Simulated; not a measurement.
# Sm, PBE: a self-consistent calculation at fixed positions

Program: an electronic-structure code (development build), plane waves with its own PAW datasets. The cell is a known structure type with other elements put in, then strained and with its atoms displaced. It was generated, and needn't be a real material.

## Input

Lengths are in Å, energies in eV and positions fractional. Keys for the starting density, mixing and convergence are left out.

```yaml
crystal:
  lattice:
    - [-2.234014, 2.2296, 2.242584]
    - [2.238725, -2.224249, 2.241943]
    - [2.238911, 2.229145, -2.237232]
  atoms:
    - { symbol: Sm, position: [0.943823, 0.929884, 0.976453] }
kpoints:
  mp_grid: { grid: [6, 6, 6], shift: [0.0, 0.0, 0.0] }
magnetization:
  spin_polarized: false
scf:
  occupations: { method: fermi_dirac }
  lower_state_search: "off"
hamiltonian:
  pseudopotentials: { kind: paw }
  xc: pbe
basis:
  ecutwfc: 420
```

## Result

- Free energy: -8239.7400 eV per cell, -8239.7400 eV per atom (its zero depends on the PAW datasets)
- Energy extrapolated to zero smearing: -8239.3122 eV per cell
- Valence electrons: 16
- k-points at the start of the run: 112
- Spin: not polarised

Electrons near each atom are the smooth valence density's integral over a sphere (radii in Å: Sm 1.40). The spheres may overlap, only waves up to 11 Å⁻¹ are summed, and the values aren't ionic charges.

| Atom | Electrons |
|---|---|
| Sm 1 | 13.61 |

Long-wave Fourier components of the smooth valence density, as its integral over the cell times exp(-iG·r), in electrons:

| h k l | d, Å | Re | Im |
|---|---|---|---|
| 0 1 0 | 3.172 | 8.22 | 3.88 |
| 1 0 0 | 3.166 | 8.51 | 3.14 |
| 1 0 -1 | 3.165 | 8.88 | 1.85 |
| 0 0 1 | 3.163 | 8.96 | 1.34 |
| 0 1 -1 | 3.158 | 8.67 | 2.61 |
| 1 -1 0 | 3.156 | 9.01 | -0.79 |
| 1 1 -1 | 2.242 | 5.04 | 3.80 |
| 1 -1 -1 | 2.239 | 6.12 | -1.47 |
| 1 -1 1 | 2.229 | 6.25 | 0.38 |
| 1 1 0 | 1.832 | 3.08 | 3.13 |
| 0 1 1 | 1.831 | 3.65 | 2.43 |
| 2 0 -1 | 1.828 | 3.71 | 2.32 |
| 0 2 -1 | 1.828 | 3.25 | 2.92 |
| 1 0 1 | 1.827 | 3.83 | 2.10 |

This state isn't known to be the ground state.
